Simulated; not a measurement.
# Eu2Nb2N6, PBE: a self-consistent calculation at fixed positions

Program: an electronic-structure code (development build), plane waves with its own PAW datasets. The cell is a known structure type with other elements put in, then strained and with its atoms displaced. It was generated, and needn't be a real material.

## Input

Lengths are in Å, energies in eV and positions fractional. Keys for the starting density, mixing and convergence are left out.

```yaml
crystal:
  lattice:
    - [-2.869405, 3.980323, 2.863702]
    - [5.768527, 0.020145, 0.00124]
    - [2.89788, 4.0466, -2.928793]
  atoms:
    - { symbol: Eu, position: [0.212567, 0.976848, 0.261008] }
    - { symbol: Eu, position: [0.76509, 0.042794, 0.687613] }
    - { symbol: Nb, position: [0.500254, 0.529769, 0.494206] }
    - { symbol: Nb, position: [0.961953, 0.404676, 0.026413] }
    - { symbol: "N", position: [0.713613, 0.475813, 0.751006] }
    - { symbol: "N", position: [0.293969, 0.584581, 0.205471] }
    - { symbol: "N", position: [0.251307, 0.496078, 0.755369] }
    - { symbol: "N", position: [0.776292, 0.976469, 0.282666] }
    - { symbol: "N", position: [0.785576, 0.54366, 0.205137] }
    - { symbol: "N", position: [0.248276, 0.97878, 0.707436] }
kpoints:
  mp_grid: { grid: [4, 5, 4], shift: [0.0, 0.0, 0.0] }
magnetization:
  spin_polarized: false
scf:
  occupations: { method: fermi_dirac }
  lower_state_search: "off"
hamiltonian:
  pseudopotentials: { kind: paw }
  xc: pbe
basis:
  ecutwfc: 420
```

## Result

- Free energy: -28933.7439 eV per cell, -2893.3744 eV per atom (its zero depends on the PAW datasets)
- Energy extrapolated to zero smearing: -28932.9689 eV per cell
- Valence electrons: 90
- k-points at the start of the run: 42
- Spin: not polarised

Electrons near each atom are the smooth valence density's integral over a sphere (radii in Å: Eu 1.40, Nb 1.40, N 1.02). The spheres may overlap, only waves up to 11 Å⁻¹ are summed, and the values aren't ionic charges.

| Atom | Electrons |
|---|---|
| Eu 1 | 14.65 |
| Eu 2 | 14.62 |
| Nb 3 | 12.40 |
| Nb 4 | 12.31 |
| N 5 | 4.90 |
| N 6 | 4.79 |
| N 7 | 4.97 |
| N 8 | 5.32 |
| N 9 | 4.70 |
| N 10 | 4.58 |

Long-wave Fourier components of the smooth valence density, as its integral over the cell times exp(-iG·r), in electrons:

| h k l | d, Å | Re | Im |
|---|---|---|---|
| 0 0 1 | 4.734 | -5.45 | -2.62 |
| 0 1 1 | 4.700 | -0.14 | -5.93 |
| 1 -1 0 | 4.669 | -0.22 | 4.65 |
| 1 0 0 | 4.662 | 3.50 | 2.44 |
| 0 1 0 | 4.089 | -0.12 | -1.12 |
| 1 -1 -1 | 4.087 | -1.85 | 0.53 |
| 1 0 1 | 4.013 | 2.17 | -5.79 |
| 1 0 -1 | 2.897 | 22.7 | 2.04 |
| 0 1 2 | 2.887 | -22.6 | -5.41 |
| 1 -2 -1 | 2.884 | 22.5 | 1.99 |
| 1 -1 1 | 2.873 | -22.8 | -3.44 |
| 1 1 1 | 2.855 | -23.5 | -5.23 |
| 2 -1 0 | 2.840 | -23.4 | -1.91 |
| 1 -1 -2 | 2.476 | -3.98 | 0.99 |

This state isn't known to be the ground state.
